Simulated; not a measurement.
# GaRh, PBE: a self-consistent calculation at fixed positions

Program: an electronic-structure code (development build), plane waves with its own PAW datasets. The cell is strained, with displaced atoms. It was generated, and needn't be a real material.

## Input

Lengths are in Å, energies in eV and positions fractional. Keys for the starting density, mixing and convergence are left out.

```yaml
crystal:
  lattice:
    - [2.974281, 0.005798, -0.015316]
    - [0.005798, 2.936565, -0.013395]
    - [-0.015316, -0.013395, 2.953939]
  atoms:
    - { symbol: Ga, position: [0.001091, 0.967726, 0.964091] }
    - { symbol: Rh, position: [0.486251, 0.507635, 0.512039] }
kpoints:
  mp_grid: { grid: [6, 6, 6], shift: [0.5, 0.0, 0.5] }
magnetization:
  spin_polarized: false
scf:
  occupations: { method: fermi_dirac }
  lower_state_search: "off"
hamiltonian:
  pseudopotentials: { kind: paw }
  xc: pbe
basis:
  ecutwfc: 420
```

## Result

- Free energy: -10186.9984 eV per cell, -5093.4992 eV per atom (its zero depends on the PAW datasets)
- Energy extrapolated to zero smearing: -10186.9889 eV per cell
- Valence electrons: 30
- k-points at the start of the run: 108
- Spin: not polarised

Electrons near each atom are the smooth valence density's integral over a sphere (radii in Å: Ga 1.40, Rh 1.40). The spheres may overlap, only waves up to 11 Å⁻¹ are summed, and the values aren't ionic charges.

| Atom | Electrons |
|---|---|
| Ga 1 | 12.66 |
| Rh 2 | 16.69 |

Long-wave Fourier components of the smooth valence density, as the integral over the cell of the density times exp(-iG·r), in electrons:

| h k l | d, Å | Re | Im |
|---|---|---|---|
| 1 0 0 | 2.974 | -1.60 | -0.99 |
| 0 0 1 | 2.954 | -1.80 | 2.85 |
| 0 1 0 | 2.937 | -1.76 | 2.34 |
| 1 0 -1 | 2.107 | 14.1 | -0.50 |
| 1 1 0 | 2.094 | 14.2 | 1.67 |
| 0 1 -1 | 2.092 | 14.3 | 0.03 |
| 1 -1 0 | 2.086 | 14.0 | -0.54 |
| 1 0 1 | 2.085 | 14.1 | 1.63 |
| 0 1 1 | 2.073 | 13.4 | 2.09 |
| 1 1 -1 | 1.719 | 1.01 | -0.77 |
| 1 -1 -1 | 1.704 | 0.57 | -3.61 |
| 1 -1 1 | 1.703 | 1.03 | -0.20 |
| 1 1 1 | 1.697 | 0.52 | 2.66 |
| 2 0 0 | 1.487 | 8.95 | 0.56 |

This state isn't known to be the ground state.
